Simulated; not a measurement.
# B8P8, PBE: a self-consistent calculation at fixed positions

Program: an electronic-structure code (development build), plane waves with its own PAW datasets. The cell is a slab in vacuum. It was generated, and needn't be a real material.

## Input

Lengths are in Å, energies in eV and positions fractional. Keys for the starting density, mixing and convergence are left out.

```yaml
crystal:
  lattice:
    - [3.093941, 0.0, 0.0]
    - [-1.543342, 2.693224, 0.0]
    - [0.0, 0.0, 34.9104442]
  atoms:
    - { symbol: B, position: [0.892968, 0.120192, 0.23446018] }
    - { symbol: B, position: [0.533189, 0.457885, 0.30782588] }
    - { symbol: B, position: [0.21986, 0.77927, 0.38227805] }
    - { symbol: B, position: [0.890962, 0.122583, 0.45377317] }
    - { symbol: B, position: [0.545915, 0.42854, 0.52686892] }
    - { symbol: B, position: [0.216213, 0.767154, 0.60103701] }
    - { symbol: B, position: [0.876053, 0.106489, 0.67481637] }
    - { symbol: B, position: [0.534671, 0.42398, 0.74574001] }
    - { symbol: P, position: [0.546209, 0.462999, 0.25339198] }
    - { symbol: P, position: [0.233809, 0.798087, 0.3259121] }
    - { symbol: P, position: [0.872204, 0.09692, 0.40073888] }
    - { symbol: P, position: [0.526482, 0.439864, 0.47237189] }
    - { symbol: P, position: [0.209285, 0.75813, 0.5437449] }
    - { symbol: P, position: [0.876845, 0.080001, 0.61903933] }
    - { symbol: P, position: [0.564977, 0.447828, 0.69043643] }
    - { symbol: P, position: [0.24079, 0.762768, 0.76553982] }
kpoints:
  mp_grid: { grid: [7, 7, 1], shift: [0.0, 0.5, 0.0] }
magnetization:
  spin_polarized: false
scf:
  occupations: { method: fermi_dirac }
hamiltonian:
  pseudopotentials: { kind: paw }
  xc: pbe
basis:
  ecutwfc: 420
```

## Result

- Free energy: -7294.8873 eV per cell, -455.9305 eV per atom (its zero depends on the PAW datasets)
- Energy extrapolated to zero smearing: -7294.7957 eV per cell
- Valence electrons: 64
- k-points at the start of the run: 25
- Spin: not polarised

Electrons near each atom are the smooth valence density's integral over a sphere (radii in Å: B 1.15, P 1.39). The spheres may overlap, only waves up to 11 Å⁻¹ are summed, and the values aren't ionic charges.

| Atom | Electrons |
|---|---|
| B 1 | 3.12 |
| B 2 | 3.57 |
| B 3 | 3.50 |
| B 4 | 3.63 |
| B 5 | 3.62 |
| B 6 | 3.49 |
| B 7 | 3.62 |
| B 8 | 3.44 |
| P 9 | 5.44 |
| P 10 | 5.42 |
| P 11 | 5.53 |
| P 12 | 5.48 |
| P 13 | 5.43 |
| P 14 | 5.44 |
| P 15 | 5.50 |
| P 16 | 5.03 |

Long-wave Fourier components of the smooth valence density, as its integral over the cell times exp(-iG·r), in electrons:

| h k l | d, Å | Re | Im |
|---|---|---|---|
| 0 0 1 | 34.910 | -33.6 | 0.45 |
| 0 0 2 | 17.455 | -8.72 | 0.30 |
| 0 0 3 | 11.637 | 7.89 | -0.51 |
| 0 0 4 | 8.728 | 7.84 | 0.03 |
| 0 0 5 | 6.982 | -1.89 | -0.47 |
| 0 0 6 | 5.818 | -5.70 | 0.75 |
| 0 0 7 | 4.987 | -1.51 | 0.38 |
| 0 0 8 | 4.364 | 3.87 | -0.94 |
| 0 0 9 | 3.879 | 3.24 | 0.25 |
| 0 0 10 | 3.491 | -1.73 | -0.32 |
| 0 0 11 | 3.174 | -5.14 | 0.85 |
| 0 0 12 | 2.909 | -0.24 | -0.26 |
| 0 1 0 | 2.693 | -1.34 | -0.07 |
| 0 0 13 | 2.685 | 11.8 | -0.28 |

This state isn't known to be the ground state.
